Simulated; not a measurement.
# CoAs, PBE: a self-consistent calculation at fixed positions

Program: an electronic-structure code (development build), plane waves with its own PAW datasets. The cell is a known structure type with other elements put in, at an estimated volume. It was generated, and needn't be a real material.

## Input

Lengths are in Å, energies in eV and positions fractional. Keys for the starting density, mixing and convergence are left out.

```yaml
crystal:
  lattice:
    - [0.0, 2.70064194, 2.70064194]
    - [2.70064194, 0.0, 2.70064194]
    - [2.70064194, 2.70064194, 0.0]
  atoms:
    - { symbol: Co, position: [0.0, 0.0, 0.0], spin: 4.0 }
    - { symbol: As, position: [0.25, 0.25, 0.25] }
kpoints:
  mp_grid: { grid: [6, 6, 6], shift: [0.0, 0.0, 0.0] }
magnetization:
  spin_polarized: true
scf:
  occupations: { method: fermi_dirac }
hamiltonian:
  pseudopotentials: { kind: paw }
  xc: pbe
basis:
  ecutwfc: 420
```

## Result

- Free energy: -9981.9710 eV per cell, -4990.9855 eV per atom (its zero depends on the PAW datasets)
- Energy extrapolated to zero smearing: -9981.9392 eV per cell
- Valence electrons: 32
- k-points at the start of the run: 16
- Spin: collinear, with every site's spin moment under 0.01 μB

Electrons near each atom are the smooth valence density's integral over a sphere (radii in Å: Co 1.39, As 1.40). The spheres may overlap, only waves up to 11 Å⁻¹ are summed, and the values aren't ionic charges.

| Atom | Electrons |
|---|---|
| Co 1 | 16.75 |
| As 2 | 14.19 |

Long-wave Fourier components of the smooth valence density, as the integral over the cell of the density times exp(-iG·r), in electrons:

| h k l | d, Å | Re | Im |
|---|---|---|---|
| 0 0 1 | 3.118 | 12.8 | -10.3 |
| 0 1 0 | 3.118 | 12.8 | -10.3 |
| 1 0 0 | 3.118 | 12.8 | -10.3 |
| 1 1 1 | 3.118 | 12.8 | 10.3 |
| 0 1 1 | 2.701 | 2.57 | 0.00 |
| 1 0 1 | 2.701 | 2.57 | 0.00 |
| 1 1 0 | 2.701 | 2.57 | 0.00 |
| 0 1 -1 | 1.910 | 16.0 | 0.00 |
| 1 0 -1 | 1.910 | 16.0 | 0.00 |
| 1 1 2 | 1.910 | 16.0 | 0.00 |
| 1 2 1 | 1.910 | 16.0 | 0.00 |
| 1 -1 0 | 1.910 | 16.0 | 0.00 |
| 2 1 1 | 1.910 | 16.0 | 0.00 |
| 0 1 2 | 1.629 | 7.80 | 5.61 |

This state isn't known to be the ground state.
